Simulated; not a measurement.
# OBe, Hartree-Fock: a self-consistent calculation at fixed positions

Program: an electronic-structure code (development build), plane waves with its own PAW datasets. The cell is a known structure type with other elements put in, at an estimated volume. It was generated, and needn't be a real material.

## Input

Lengths are in Å, energies in eV and positions fractional. Keys for the starting density, mixing and convergence are left out.

```yaml
crystal:
  lattice:
    - [0.0, 1.978052, 1.978052]
    - [1.978052, 0.0, 1.978052]
    - [1.978052, 1.978052, 0.0]
  atoms:
    - { symbol: O, position: [0.5, 0.5, 0.5] }
    - { symbol: Be, position: [0.0, 0.0, 0.0] }
kpoints:
  mp_grid: { grid: [5, 5, 5], shift: [0, 0, 0] }
magnetization:
  spin_polarized: false
scf:
  occupations: { method: fermi_dirac, width: 0.0161 }
hamiltonian:
  pseudopotentials: { kind: paw }
  xc: hf
basis:
  ecutwfc: 420
```

## Result

The hybrid ran on the mesh above. Its free energy and density were then corrected to a 8×8×8 mesh, by adding the change that a PBE run showed between the two meshes.

- Free energy: -651.2996 eV per cell, -325.6498 eV per atom (its zero depends on the PAW datasets)
- Valence electrons: 8
- k-points at the start of the run: 10
- Spin: not polarised

Electrons near each atom are the smooth valence density's integral over a sphere (radii in Å: O 0.95, Be 1.31). The spheres may overlap, only waves up to 11 Å⁻¹ are summed, and the values aren't ionic charges.

| Atom | Electrons |
|---|---|
| O 1 | 5.85 |
| Be 2 | 2.07 |

Long-wave Fourier components of the smooth valence density, as the integral over the cell of the density times exp(-iG·r), in electrons:

| h k l | d, Å | Re | Im |
|---|---|---|---|
| 0 0 1 | 2.284 | -3.56 | 0.00 |
| 0 1 0 | 2.284 | -3.56 | 0.00 |
| 1 0 0 | 2.284 | -3.56 | 0.00 |
| 1 1 1 | 2.284 | -3.56 | 0.00 |
| 0 1 1 | 1.978 | 3.01 | 0.00 |
| 1 0 1 | 1.978 | 3.01 | 0.00 |
| 1 1 0 | 1.978 | 3.01 | 0.00 |
| 0 1 -1 | 1.399 | 1.41 | 0.00 |
| 1 0 -1 | 1.399 | 1.41 | 0.00 |
| 1 1 2 | 1.399 | 1.41 | 0.00 |
| 1 2 1 | 1.399 | 1.41 | 0.00 |
| 1 -1 0 | 1.399 | 1.41 | 0.00 |
| 2 1 1 | 1.399 | 1.41 | 0.00 |
| 0 1 2 | 1.193 | -0.93 | 0.00 |

This state isn't known to be the ground state.
